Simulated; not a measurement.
# CuI4, HSE06: a self-consistent calculation at fixed positions

Program: an electronic-structure code (development build), plane waves with its own PAW datasets. The cell is a known structure type with other elements put in, at an estimated volume. It was generated, and needn't be a real material.

## Input

Lengths are in Å, energies in eV and positions fractional. Keys for the starting density, mixing and convergence are left out.

```yaml
crystal:
  lattice:
    - [5.972988, 0.0, 0.0]
    - [0.0, 5.972988, 0.0]
    - [0.0, 0.0, 5.972988]
  atoms:
    - { symbol: Cu, position: [0.0, 0.0, 0.0], spin: 1.0 }
    - { symbol: I, position: [0.25, 0.25, 0.25] }
    - { symbol: I, position: [0.75, 0.75, 0.25] }
    - { symbol: I, position: [0.25, 0.75, 0.75] }
    - { symbol: I, position: [0.75, 0.25, 0.75] }
kpoints:
  mp_grid: { grid: [2, 2, 2], shift: [0, 0, 0] }
magnetization:
  spin_polarized: true
scf:
  occupations: { method: fermi_dirac }
hamiltonian:
  pseudopotentials: { kind: paw }
  xc: hse06
basis:
  ecutwfc: 420
```

## Result

- Free energy: -36693.0019 eV per cell, -7338.6004 eV per atom (its zero depends on the PAW datasets)
- Energy extrapolated to zero smearing: -36692.9210 eV per cell
- Valence electrons: 87
- k-points at the start of the run: 4
- Spin: collinear
- Total spin moment of the cell: about 3.0 μB

Electrons near each atom are the smooth valence density's integral over a sphere (radii in Å: Cu 1.40, I 1.40). The spheres may overlap, only waves up to 11 Å⁻¹ are summed, and the values aren't ionic charges. The spin moments are the program's own, from other spheres that don't overlap.

| Atom | Electrons | Spin moment, μB |
|---|---|---|
| Cu 1 | 18.42 | 0.35 |
| I 2 | 14.96 | 0.38 |
| I 3 | 14.96 | 0.38 |
| I 4 | 14.96 | 0.38 |
| I 5 | 14.96 | 0.38 |

Long-wave Fourier components of the smooth valence density, as its integral over the cell times exp(-iG·r), in electrons:

| h k l | d, Å | Re | Im |
|---|---|---|---|
| 0 0 1 | 5.973 | 17.6 | 0.00 |
| 0 1 0 | 5.973 | 17.6 | 0.00 |
| 1 0 0 | 5.973 | 17.6 | 0.00 |
| 0 1 1 | 4.223 | 16.3 | 0.00 |
| 0 1 -1 | 4.223 | 16.3 | 0.00 |
| 1 0 1 | 4.223 | 16.3 | 0.00 |
| 1 0 -1 | 4.223 | 16.3 | 0.00 |
| 1 1 0 | 4.223 | 16.3 | 0.00 |
| 1 -1 0 | 4.223 | 16.3 | 0.00 |
| 1 1 1 | 3.449 | 15.4 | 44.9 |
| 1 1 -1 | 3.449 | 15.4 | -44.9 |
| 1 -1 1 | 3.449 | 15.4 | -44.9 |
| 1 -1 -1 | 3.449 | 15.4 | 44.9 |
| 0 0 2 | 2.986 | -25.5 | 0.00 |

This state isn't known to be the ground state.
